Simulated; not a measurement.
# IYbBi2O4, PBE: a self-consistent calculation at fixed positions

Program: an electronic-structure code (development build), plane waves with its own PAW datasets. The cell matches entry 1526555 of the Crystallography Open Database, at 0.976 times its volume per atom.

## Input

Lengths are in Å, energies in eV and positions fractional. Keys for the starting density, mixing and convergence are left out.

```yaml
crystal:
  lattice:
    - [3.843195, 0.0, 0.0]
    - [0.0, 3.843195, 0.0]
    - [0.0, 0.0, 9.469632]
  atoms:
    - { symbol: I, position: [0.0, 0.0, 0.5] }
    - { symbol: Yb, position: [0.0, 0.0, 0.0] }
    - { symbol: Bi, position: [0.5, 0.5, 0.7429] }
    - { symbol: Bi, position: [0.5, 0.5, 0.2571] }
    - { symbol: O, position: [0.5, 0.0, 0.862] }
    - { symbol: O, position: [0.0, 0.5, 0.862] }
    - { symbol: O, position: [0.5, 0.0, 0.138] }
    - { symbol: O, position: [0.0, 0.5, 0.138] }
kpoints:
  mp_grid: { grid: [5, 5, 2], shift: [0.5, 0.5, 0.0] }
magnetization:
  spin_polarized: false
scf:
  occupations: { method: fermi_dirac }
  lower_state_search: "off"
hamiltonian:
  pseudopotentials: { kind: paw }
  xc: pbe
basis:
  ecutwfc: 420
```

## Result

- Free energy: -48374.2520 eV per cell, -6046.7815 eV per atom (its zero depends on the PAW datasets)
- Energy extrapolated to zero smearing: -48374.1194 eV per cell
- Valence electrons: 95
- k-points at the start of the run: 12
- Spin: not polarised

Electrons near each atom are the smooth valence density's integral over a sphere (radii in Å: I 1.40, Yb 1.40, Bi 1.40, O 0.95). The spheres may overlap, only waves up to 11 Å⁻¹ are summed, and the values aren't ionic charges.

| Atom | Electrons |
|---|---|
| I 1 | 15.14 |
| Yb 2 | 22.15 |
| Bi 3 | 12.78 |
| Bi 4 | 12.78 |
| O 5 | 5.70 |
| O 6 | 5.70 |
| O 7 | 5.70 |
| O 8 | 5.70 |

Long-wave Fourier components of the smooth valence density, as its integral over the cell times exp(-iG·r), in electrons:

| h k l | d, Å | Re | Im |
|---|---|---|---|
| 0 0 1 | 9.470 | 20.7 | 0.00 |
| 0 0 2 | 4.735 | 7.97 | 0.00 |
| 0 1 0 | 3.843 | 11.3 | 0.00 |
| 1 0 0 | 3.843 | 11.3 | 0.00 |
| 0 1 1 | 3.561 | 7.31 | 0.00 |
| 0 1 -1 | 3.561 | 7.31 | 0.00 |
| 1 0 1 | 3.561 | 7.31 | 0.00 |
| 1 0 -1 | 3.561 | 7.31 | 0.00 |
| 0 0 3 | 3.156 | -7.45 | 0.00 |
| 0 1 2 | 2.984 | 42.0 | 0.00 |
| 0 1 -2 | 2.984 | 42.0 | 0.00 |
| 1 0 2 | 2.984 | 42.0 | 0.00 |
| 1 0 -2 | 2.984 | 42.0 | 0.00 |
| 1 1 0 | 2.717 | 21.7 | 0.00 |

This state isn't known to be the ground state.
